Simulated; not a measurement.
# Sn3Ti3Co3SiLiGa, PBE: a self-consistent calculation at fixed positions

Program: an electronic-structure code (development build), plane waves with its own PAW datasets. The cell is a stack of two films. It was generated, and needn't be a real material.

## Input

Lengths are in Å, energies in eV and positions fractional. Keys for the starting density, mixing and convergence are left out.

```yaml
crystal:
  lattice:
    - [4.257582, -0.041224, 0.01576]
    - [2.164492, -3.679353, 0.024258]
    - [0.054043, -0.064849, 14.674449]
  atoms:
    - { symbol: Sn, position: [0.730344, 0.583586, 0.163577] }
    - { symbol: Sn, position: [0.015577, 0.951259, 0.410786] }
    - { symbol: Sn, position: [0.391787, 0.327892, 0.644181] }
    - { symbol: Ti, position: [0.376169, 0.288627, 0.114102] }
    - { symbol: Ti, position: [0.681377, 0.566621, 0.3425] }
    - { symbol: Ti, position: [0.006619, 0.945974, 0.588428] }
    - { symbol: Co, position: [0.102618, 0.919365, 0.067747] }
    - { symbol: Co, position: [0.422257, 0.231792, 0.288608] }
    - { symbol: Co, position: [0.706384, 0.667495, 0.523167] }
    - { symbol: Si, position: [0.653486, 0.312919, 0.763496] }
    - { symbol: Li, position: [0.298545, 0.086416, 0.895548] }
    - { symbol: Ga, position: [0.625568, 0.351629, 0.943029] }
kpoints:
  mp_grid: { grid: [5, 5, 2], shift: [0.5, 0.0, 0.5] }
magnetization:
  spin_polarized: false
scf:
  occupations: { method: fermi_dirac }
  lower_state_search: "off"
hamiltonian:
  pseudopotentials: { kind: paw }
  xc: pbe
basis:
  ecutwfc: 420
```

## Result

- Free energy: -45565.8684 eV per cell, -3797.1557 eV per atom (its zero depends on the PAW datasets)
- Energy extrapolated to zero smearing: -45565.6990 eV per cell
- Valence electrons: 149
- k-points at the start of the run: 25
- Spin: not polarised

Electrons near each atom are the smooth valence density's integral over a sphere (radii in Å: Sn 1.40, Ti 1.40, Co 1.39, Si 1.40, Li 1.40, Ga 1.40). The spheres may overlap, only waves up to 11 Å⁻¹ are summed, and the values aren't ionic charges.

| Atom | Electrons |
|---|---|
| Sn 1 | 12.62 |
| Sn 2 | 12.56 |
| Sn 3 | 12.91 |
| Ti 4 | 11.27 |
| Ti 5 | 11.21 |
| Ti 6 | 11.29 |
| Co 7 | 16.64 |
| Co 8 | 16.61 |
| Co 9 | 16.57 |
| Si 10 | 3.51 |
| Li 11 | 2.73 |
| Ga 12 | 11.93 |

Long-wave Fourier components of the smooth valence density, as its integral over the cell times exp(-iG·r), in electrons:

| h k l | d, Å | Re | Im |
|---|---|---|---|
| 0 0 1 | 14.674 | -11.2 | -30.2 |
| 0 0 2 | 7.337 | 17.0 | -20.7 |
| 0 0 3 | 4.891 | 9.87 | 5.42 |
| 1 1 0 | 3.711 | 13.9 | 4.13 |
| 0 0 4 | 3.668 | -19.9 | -17.6 |
| 0 1 0 | 3.658 | -3.45 | -8.36 |
| 1 0 0 | 3.649 | -13.6 | 8.90 |
| 1 1 1 | 3.607 | 7.62 | 9.81 |
| 1 1 -1 | 3.588 | 18.9 | -6.72 |
| 0 1 1 | 3.557 | 0.83 | -14.5 |
| 1 0 1 | 3.542 | -3.48 | -8.46 |
| 0 1 -1 | 3.542 | -0.70 | -17.2 |
| 1 0 -1 | 3.539 | -4.60 | -17.2 |
| 1 1 2 | 3.326 | 27.0 | -7.73 |

This state isn't known to be the ground state.
